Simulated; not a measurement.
# Y2Ru4Si4Ag2Mg2Sb2, a composed functional: a self-consistent calculation at fixed positions

Program: an electronic-structure code (development build), plane waves with its own PAW datasets. The cell is a stack of two films. It was generated, and needn't be a real material.

## Input

Lengths are in Å, energies in eV and positions fractional. Keys for the starting density, mixing and convergence are left out.

```yaml
crystal:
  lattice:
    - [4.524668, 0.006561, 0.046756]
    - [2.25547, -4.673326, 0.01656]
    - [0.166525, 0.023209, 16.148348]
  atoms:
    - { symbol: "Y", position: [0.964783, 0.826135, 0.076989] }
    - { symbol: "Y", position: [0.104502, 0.539395, 0.32957] }
    - { symbol: Ru, position: [0.672418, 0.40614, 0.017083] }
    - { symbol: Ru, position: [0.787065, 0.122809, 0.277838] }
    - { symbol: Ru, position: [0.207975, 0.244281, 0.137514] }
    - { symbol: Ru, position: [0.403054, 0.9226, 0.39418] }
    - { symbol: Si, position: [0.626333, 0.45596, 0.169805] }
    - { symbol: Si, position: [0.775377, 0.14616, 0.426286] }
    - { symbol: Si, position: [0.37912, 0.906042, 0.238199] }
    - { symbol: Si, position: [0.586691, 0.547609, 0.477085] }
    - { symbol: Ag, position: [0.899657, 0.318945, 0.637634] }
    - { symbol: Ag, position: [0.228087, 0.665268, 0.863414] }
    - { symbol: Mg, position: [0.211393, 0.658668, 0.686063] }
    - { symbol: Mg, position: [0.548179, 0.005956, 0.922823] }
    - { symbol: Sb, position: [0.559948, 0.008095, 0.570484] }
    - { symbol: Sb, position: [0.887625, 0.366416, 0.807272] }
kpoints:
  mp_grid: { grid: [5, 4, 2], shift: [0.0, 0.5, 0.0] }
magnetization:
  spin_polarized: false
scf:
  occupations: { method: fermi_dirac }
  lower_state_search: "off"
hamiltonian:
  pseudopotentials: { kind: paw }
  xc: { exchange: { rpw86: 0.41, rpbe: 0.59 }, correlation: lyp }
basis:
  ecutwfc: 420
```

## Result

- Free energy: -65996.6117 eV per cell, -4124.7882 eV per atom (its zero depends on the PAW datasets)
- Energy extrapolated to zero smearing: -65996.4781 eV per cell
- Valence electrons: 190
- k-points at the start of the run: 20
- Spin: not polarised

Electrons near each atom are the smooth valence density's integral over a sphere (radii in Å: Y 1.40, Ru 1.40, Si 1.40, Ag 1.40, Mg 1.40, Sb 1.40). The spheres may overlap, only waves up to 11 Å⁻¹ are summed, and the values aren't ionic charges.

| Atom | Electrons |
|---|---|
| Y 1 | 8.89 |
| Y 2 | 8.90 |
| Ru 3 | 14.99 |
| Ru 4 | 15.37 |
| Ru 5 | 15.27 |
| Ru 6 | 15.39 |
| Si 7 | 3.80 |
| Si 8 | 3.89 |
| Si 9 | 3.82 |
| Si 10 | 3.82 |
| Ag 11 | 18.11 |
| Ag 12 | 18.08 |
| Mg 13 | 8.77 |
| Mg 14 | 8.83 |
| Sb 15 | 13.10 |
| Sb 16 | 13.10 |

Long-wave Fourier components of the smooth valence density, as its integral over the cell times exp(-iG·r), in electrons:

| h k l | d, Å | Re | Im |
|---|---|---|---|
| 0 0 1 | 16.146 | 6.83 | -0.53 |
| 0 0 2 | 8.073 | -6.04 | 1.61 |
| 0 0 3 | 5.382 | 12.1 | 8.41 |
| 0 1 0 | 4.677 | -1.78 | -18.3 |
| 0 1 -1 | 4.495 | -11.0 | 24.1 |
| 0 1 1 | 4.489 | -27.1 | -24.2 |
| 1 0 0 | 4.077 | 5.11 | 3.98 |
| 1 1 0 | 4.068 | 8.21 | -8.25 |
| 0 1 -2 | 4.052 | 38.2 | 3.57 |
| 0 1 2 | 4.042 | -17.4 | 10.8 |
| 0 0 4 | 4.036 | -37.6 | -16.7 |
| 1 0 1 | 3.972 | 5.38 | 4.89 |
| 1 1 1 | 3.961 | 20.4 | 20.3 |
| 1 0 -1 | 3.935 | 5.94 | -12.6 |

This state isn't known to be the ground state.
